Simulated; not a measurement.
# MnBr2, a composed functional: a self-consistent calculation at fixed positions

Program: an electronic-structure code (development build), plane waves with its own PAW datasets. The cell is a known structure type with other elements put in, then strained and with its atoms displaced. It was generated, and needn't be a real material.

## Input

Lengths are in Å, energies in eV and positions fractional. Keys for the starting density, mixing and convergence are left out.

```yaml
crystal:
  lattice:
    - [3.727304, -0.001722, 0.015412]
    - [-1.865143, 3.185549, -0.036881]
    - [0.025267, -0.05523, 6.125274]
  atoms:
    - { symbol: Mn, position: [0.024664, 0.007406, 0.996226] }
    - { symbol: Br, position: [0.339943, 0.685142, 0.256486] }
    - { symbol: Br, position: [0.657255, 0.359256, 0.738773] }
kpoints:
  mp_grid: { grid: [6, 6, 3], shift: [0.0, 0.5, 0.5] }
magnetization:
  spin_polarized: false
scf:
  occupations: { method: fermi_dirac }
  lower_state_search: "off"
hamiltonian:
  pseudopotentials: { kind: paw }
  xc:
    exchange: { pbe: { weight: 1.0, kappa: 0.74, mu: 0.1307 } }
    correlation: pbe
basis:
  ecutwfc: 420
```

## Result

- Free energy: -9333.6230 eV per cell, -3111.2077 eV per atom (its zero depends on the PAW datasets)
- Energy extrapolated to zero smearing: -9333.5078 eV per cell
- Valence electrons: 29
- k-points at the start of the run: 54
- Spin: not polarised

Electrons near each atom are the smooth valence density's integral over a sphere (radii in Å: Mn 1.40, Br 1.40). The spheres may overlap, only waves up to 11 Å⁻¹ are summed, and the values aren't ionic charges.

| Atom | Electrons |
|---|---|
| Mn 1 | 14.09 |
| Br 2 | 6.01 |
| Br 3 | 6.02 |

Long-wave Fourier components of the smooth valence density, as its integral over the cell times exp(-iG·r), in electrons:

| h k l | d, Å | Re | Im |
|---|---|---|---|
| 0 0 1 | 6.124 | 12.9 | 0.31 |
| 1 -1 0 | 3.218 | 8.00 | -1.59 |
| 1 0 0 | 3.216 | 7.21 | -1.71 |
| 0 1 0 | 3.184 | 7.49 | -0.04 |
| 0 0 2 | 3.062 | 4.66 | 0.33 |
| 1 -1 1 | 2.868 | 14.7 | -0.11 |
| 1 0 -1 | 2.849 | 14.2 | -1.82 |
| 0 1 -1 | 2.846 | 5.87 | -0.05 |
| 1 0 1 | 2.845 | 5.83 | -1.44 |
| 1 -1 -1 | 2.830 | 5.55 | -1.94 |
| 0 1 1 | 2.804 | 14.2 | -0.75 |
| 1 -1 2 | 2.237 | 9.17 | -0.38 |
| 0 1 -2 | 2.228 | 9.81 | -1.03 |
| 1 0 -2 | 2.220 | 9.19 | -1.70 |

This state isn't known to be the ground state.
